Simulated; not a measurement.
# Ba3Eu4O9, PBE: a self-consistent calculation at fixed positions

Program: an electronic-structure code (development build), plane waves with its own PAW datasets. The cell is a known structure type with other elements put in, then strained and with its atoms displaced. It was generated, and needn't be a real material.

## Input

Lengths are in Å, energies in eV and positions fractional. Keys for the starting density, mixing and convergence are left out.

```yaml
crystal:
  lattice:
    - [6.258133, -0.002984, 0.003996]
    - [-3.131651, 5.413646, -0.001325]
    - [0.007203, -3.607034, 8.573851]
  atoms:
    - { symbol: Ba, position: [0.98561, 0.970043, 0.001811] }
    - { symbol: Ba, position: [0.164472, 0.324423, 0.525452] }
    - { symbol: Ba, position: [0.596232, 0.224515, 0.751676] }
    - { symbol: Eu, position: [0.44624, 0.857297, 0.33192] }
    - { symbol: Eu, position: [0.868908, 0.740911, 0.607845] }
    - { symbol: Eu, position: [0.75525, 0.494904, 0.230201] }
    - { symbol: Eu, position: [0.314715, 0.657914, 0.960885] }
    - { symbol: O, position: [0.177828, 0.210418, 0.795221] }
    - { symbol: O, position: [0.581983, 0.719924, 0.765044] }
    - { symbol: O, position: [0.035181, 0.565966, 0.772107] }
    - { symbol: O, position: [0.103378, 0.718215, 0.468742] }
    - { symbol: O, position: [0.723139, 0.843333, 0.442365] }
    - { symbol: O, position: [0.600908, 0.31898, 0.457615] }
    - { symbol: O, position: [0.066166, 0.466267, 0.141245] }
    - { symbol: O, position: [0.654675, 0.693334, 0.118005] }
    - { symbol: O, position: [0.413366, 0.049878, 0.11009] }
kpoints:
  mp_grid: { grid: [4, 4, 2], shift: [0.0, 0.5, 0.5] }
magnetization:
  spin_polarized: false
scf:
  occupations: { method: fermi_dirac }
  lower_state_search: "off"
hamiltonian:
  pseudopotentials: { kind: paw }
  xc: pbe
basis:
  ecutwfc: 420
```

## Result

- Free energy: -58017.9353 eV per cell, -3626.1210 eV per atom (its zero depends on the PAW datasets)
- Energy extrapolated to zero smearing: -58016.4099 eV per cell
- Valence electrons: 152
- k-points at the start of the run: 16
- Spin: not polarised

Electrons near each atom are the smooth valence density's integral over a sphere (radii in Å: Ba 1.40, Eu 1.40, O 0.95). The spheres may overlap, only waves up to 11 Å⁻¹ are summed, and the values aren't ionic charges.

| Atom | Electrons |
|---|---|
| Ba 1 | 7.47 |
| Ba 2 | 7.39 |
| Ba 3 | 7.41 |
| Eu 4 | 14.93 |
| Eu 5 | 15.20 |
| Eu 6 | 14.92 |
| Eu 7 | 14.96 |
| O 8 | 5.59 |
| O 9 | 5.59 |
| O 10 | 5.66 |
| O 11 | 5.70 |
| O 12 | 5.72 |
| O 13 | 5.63 |
| O 14 | 5.63 |
| O 15 | 5.66 |
| O 16 | 5.65 |

Long-wave Fourier components of the smooth valence density, as its integral over the cell times exp(-iG·r), in electrons:

| h k l | d, Å | Re | Im |
|---|---|---|---|
| 0 0 1 | 8.574 | -3.83 | -5.25 |
| 1 -1 0 | 5.303 | -5.14 | -5.29 |
| 1 0 0 | 5.301 | -4.66 | 6.61 |
| 0 1 -1 | 5.296 | -9.13 | -2.84 |
| 1 -1 1 | 4.996 | -9.31 | 28.9 |
| 1 0 -1 | 4.989 | -12.1 | -31.1 |
| 0 1 0 | 4.989 | -15.8 | 33.2 |
| 0 0 2 | 4.287 | -0.51 | -2.73 |
| 1 0 1 | 4.145 | 4.54 | -1.37 |
| 1 -1 -1 | 4.142 | -0.32 | -2.83 |
| 0 1 -2 | 4.140 | 11.4 | 0.95 |
| 1 -1 2 | 3.733 | -9.33 | -3.37 |
| 0 1 1 | 3.729 | -0.33 | -1.40 |
| 1 0 -2 | 3.728 | -6.72 | 0.27 |

This state isn't known to be the ground state.
